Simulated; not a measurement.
# As2SnTi2, a composed functional: a self-consistent calculation at fixed positions

Program: an electronic-structure code (development build), plane waves with its own PAW datasets. The cell is a known structure type with other elements put in, at an estimated volume. It was generated, and needn't be a real material.

## Input

Lengths are in Å, energies in eV and positions fractional. Keys for the starting density, mixing and convergence are left out.

```yaml
crystal:
  lattice:
    - [4.123985, 0.0, 0.0]
    - [-2.061992, 3.571478, 0.0]
    - [0.0, 0.0, 6.945971]
  atoms:
    - { symbol: As, position: [0.3333, 0.6667, 0.2583] }
    - { symbol: As, position: [0.6667, 0.3333, 0.7417] }
    - { symbol: Sn, position: [0.0, 0.0, 0.0] }
    - { symbol: Ti, position: [0.3333, 0.6667, 0.6303], spin: 1.0 }
    - { symbol: Ti, position: [0.6667, 0.3333, 0.3697], spin: -1.0 }
kpoints:
  mp_grid: { grid: [5, 5, 3], shift: [0, 0, 0] }
magnetization:
  spin_polarized: true
scf:
  occupations: { method: gaussian, width: 0.0424 }
hamiltonian:
  pseudopotentials: { kind: paw }
  xc: { exchange: pbesol, correlation: pbesol, exx: { coeff: 0.13 } }
basis:
  ecutwfc: 420
```

## Result

- Free energy: -20558.5430 eV per cell, -4111.7086 eV per atom (its zero depends on the PAW datasets)
- Energy extrapolated to zero smearing: -20558.5430 eV per cell
- Valence electrons: 68
- k-points at the start of the run: 24
- Spin: collinear
- Total spin moment of the cell: about 0.8 μB

Electrons near each atom are the smooth valence density's integral over a sphere (radii in Å: As 1.40, Sn 1.40, Ti 1.40). The spheres may overlap, only waves up to 11 Å⁻¹ are summed, and the values aren't ionic charges. The spin moments are the program's own, from other spheres that don't overlap.

| Atom | Electrons | Spin moment, μB |
|---|---|---|
| As 1 | 14.40 | 0.00 |
| As 2 | 14.40 | 0.00 |
| Sn 3 | 12.12 | 0.00 |
| Ti 4 | 11.01 | 0.27 |
| Ti 5 | 11.01 | 0.27 |

Long-wave Fourier components of the smooth valence density, as its integral over the cell times exp(-iG·r), in electrons:

| h k l | d, Å | Re | Im |
|---|---|---|---|
| 0 0 1 | 6.946 | -3.82 | 0.00 |
| 0 1 0 | 3.571 | -10.2 | 0.00 |
| 1 0 0 | 3.571 | -10.2 | 0.00 |
| 1 -1 0 | 3.571 | -10.2 | 0.00 |
| 0 0 2 | 3.473 | -13.7 | 0.00 |
| 0 1 1 | 3.176 | 22.8 | 0.00 |
| 0 1 -1 | 3.176 | 5.73 | 0.00 |
| 1 0 1 | 3.176 | 5.73 | 0.00 |
| 1 0 -1 | 3.176 | 22.8 | 0.00 |
| 1 -1 1 | 3.176 | 22.8 | 0.00 |
| 1 -1 -1 | 3.176 | 5.73 | 0.00 |
| 0 1 2 | 2.490 | 25.0 | 0.00 |
| 0 1 -2 | 2.490 | 6.92 | 0.00 |
| 1 0 2 | 2.490 | 6.92 | 0.00 |

This state isn't known to be the ground state.
